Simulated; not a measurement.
# Cu2Ti4S8, r2SCAN: a self-consistent calculation at fixed positions

Program: an electronic-structure code (development build), plane waves with its own PAW datasets. The cell matches entry 4311684 of the Crystallography Open Database, at 0.989 times its volume per atom.

## Input

Lengths are in Å, energies in eV and positions fractional. Keys for the starting density, mixing and convergence are left out.

```yaml
crystal:
  lattice:
    - [0.0, 4.98398, 4.98398]
    - [4.98398, 0.0, 4.98398]
    - [4.98398, 4.98398, 0.0]
  atoms:
    - { symbol: Cu, position: [0.125, 0.125, 0.125] }
    - { symbol: Cu, position: [0.875, 0.875, 0.875] }
    - { symbol: Ti, position: [0.5, 0.5, 0.5] }
    - { symbol: Ti, position: [0.0, 0.5, 0.5] }
    - { symbol: Ti, position: [0.5, 0.5, 0.0] }
    - { symbol: Ti, position: [0.5, 0.0, 0.5] }
    - { symbol: S, position: [0.25525, 0.25525, 0.25525] }
    - { symbol: S, position: [0.26575, 0.74475, 0.74475] }
    - { symbol: S, position: [0.25525, 0.25525, 0.73425] }
    - { symbol: S, position: [0.74475, 0.26575, 0.74475] }
    - { symbol: S, position: [0.73425, 0.25525, 0.25525] }
    - { symbol: S, position: [0.74475, 0.74475, 0.74475] }
    - { symbol: S, position: [0.25525, 0.73425, 0.25525] }
    - { symbol: S, position: [0.74475, 0.74475, 0.26575] }
kpoints:
  mp_grid: { grid: [3, 3, 3], shift: [0.0, 0.0, 0.0] }
magnetization:
  spin_polarized: false
scf:
  occupations: { method: fermi_dirac, width: 0.0132 }
  lower_state_search: "off"
hamiltonian:
  pseudopotentials: { kind: paw }
  xc: r2scan
basis:
  ecutwfc: 500
```

## Result

- Free energy: -30545.5384 eV per cell, -2181.8242 eV per atom (its zero depends on the PAW datasets)
- Energy extrapolated to zero smearing: -30545.5324 eV per cell
- Valence electrons: 134
- k-points at the start of the run: 4
- Spin: not polarised

Electrons near each atom are the smooth valence density's integral over a sphere (radii in Å: Cu 1.40, Ti 1.40, S 1.32). The spheres may overlap, only waves up to 11 Å⁻¹ are summed, and the values aren't ionic charges.

| Atom | Electrons |
|---|---|
| Cu 1 | 18.89 |
| Cu 2 | 18.89 |
| Ti 3 | 11.00 |
| Ti 4 | 11.00 |
| Ti 5 | 11.00 |
| Ti 6 | 11.00 |
| S 7 | 5.54 |
| S 8 | 5.54 |
| S 9 | 5.54 |
| S 10 | 5.54 |
| S 11 | 5.54 |
| S 12 | 5.54 |
| S 13 | 5.54 |
| S 14 | 5.54 |

Long-wave Fourier components of the smooth valence density, as its integral over the cell times exp(-iG·r), in electrons:

| h k l | d, Å | Re | Im |
|---|---|---|---|
| 0 0 1 | 5.755 | 2.57 | 0.00 |
| 0 1 0 | 5.755 | 2.57 | 0.00 |
| 1 0 0 | 5.755 | 2.57 | 0.00 |
| 1 1 1 | 5.755 | -2.57 | 0.00 |
| 0 1 -1 | 3.524 | 31.0 | 0.00 |
| 1 0 -1 | 3.524 | 31.0 | 0.00 |
| 1 1 2 | 3.524 | -31.0 | 0.00 |
| 1 -1 0 | 3.524 | 31.0 | 0.00 |
| 1 2 1 | 3.524 | -31.0 | 0.00 |
| 2 1 1 | 3.524 | -31.0 | 0.00 |
| 0 1 2 | 3.006 | -34.6 | 0.00 |
| 0 2 1 | 3.006 | -34.6 | 0.00 |
| 1 0 2 | 3.006 | -34.6 | 0.00 |
| 1 1 -1 | 3.006 | 34.6 | 0.00 |

This state isn't known to be the ground state.
